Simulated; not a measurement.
# Sn4Ce4Ir4, r2SCAN: a self-consistent calculation at fixed positions

Program: an electronic-structure code (development build), plane waves with its own PAW datasets. The cell is a known structure type with other elements put in, at an estimated volume. It was generated, and needn't be a real material.

## Input

Lengths are in Å, energies in eV and positions fractional. Keys for the starting density, mixing and convergence are left out.

```yaml
crystal:
  lattice:
    - [7.478683, 0.0, 0.0]
    - [0.0, 8.032745, 0.0]
    - [0.0, 0.0, 4.638026]
  atoms:
    - { symbol: Sn, position: [0.82368, 0.91678, 0.7538] }
    - { symbol: Sn, position: [0.17632, 0.08322, 0.2538] }
    - { symbol: Sn, position: [0.67632, 0.41678, 0.2538] }
    - { symbol: Sn, position: [0.32368, 0.58322, 0.7538] }
    - { symbol: Ce, position: [0.4879, 0.1958, 0.75] }
    - { symbol: Ce, position: [0.5121, 0.8042, 0.25] }
    - { symbol: Ce, position: [0.0121, 0.6958, 0.25] }
    - { symbol: Ce, position: [0.9879, 0.3042, 0.75] }
    - { symbol: Ir, position: [0.70944, 0.59097, 0.7573] }
    - { symbol: Ir, position: [0.29056, 0.40903, 0.2573] }
    - { symbol: Ir, position: [0.79056, 0.09097, 0.2573] }
    - { symbol: Ir, position: [0.20944, 0.90903, 0.7573] }
kpoints:
  mp_grid: { grid: [3, 3, 4], shift: [0.5, 0.0, 0.5] }
magnetization:
  spin_polarized: false
scf:
  occupations: { method: fermi_dirac }
  lower_state_search: standard
hamiltonian:
  pseudopotentials: { kind: paw }
  xc: r2scan
basis:
  ecutwfc: 500
```

## Result

- Free energy: -98317.9593 eV per cell, -8193.1633 eV per atom (its zero depends on the PAW datasets)
- Energy extrapolated to zero smearing: -98317.6208 eV per cell
- Valence electrons: 172
- k-points at the start of the run: 8
- Spin: not polarised

Electrons near each atom are the smooth valence density's integral over a sphere (radii in Å: Sn 1.40, Ce 1.40, Ir 1.40). The spheres may overlap, only waves up to 11 Å⁻¹ are summed, and the values aren't ionic charges.

| Atom | Electrons |
|---|---|
| Sn 1 | 12.45 |
| Sn 2 | 12.45 |
| Sn 3 | 12.45 |
| Sn 4 | 12.45 |
| Ce 5 | 9.26 |
| Ce 6 | 9.26 |
| Ce 7 | 9.26 |
| Ce 8 | 9.26 |
| Ir 9 | 15.97 |
| Ir 10 | 15.97 |
| Ir 11 | 15.97 |
| Ir 12 | 15.97 |

Long-wave Fourier components of the smooth valence density, as the integral over the cell of the density times exp(-iG·r), in electrons:

| h k l | d, Å | Re | Im |
|---|---|---|---|
| 1 1 0 | 5.474 | 18.7 | 0.00 |
| 1 -1 0 | 5.474 | 18.7 | 0.00 |
| 0 1 1 | 4.017 | -22.0 | 1.75 |
| 0 1 -1 | 4.017 | 22.0 | 1.75 |
| 0 2 0 | 4.016 | 20.1 | 0.00 |
| 2 0 0 | 3.739 | -40.8 | 0.00 |
| 1 1 1 | 3.538 | 9.40 | -1.05 |
| 1 1 -1 | 3.538 | -9.40 | -1.05 |
| 1 -1 1 | 3.538 | 9.40 | -1.05 |
| 1 -1 -1 | 3.538 | -9.40 | -1.05 |
| 1 2 0 | 3.538 | 10.9 | 0.00 |
| 1 -2 0 | 3.538 | -10.9 | 0.00 |
| 2 1 0 | 3.390 | 0.51 | 0.00 |
| 2 -1 0 | 3.390 | -0.51 | 0.00 |

This state isn't known to be the ground state. Spin polarisation was switched off, and a magnetic state may lie much lower.
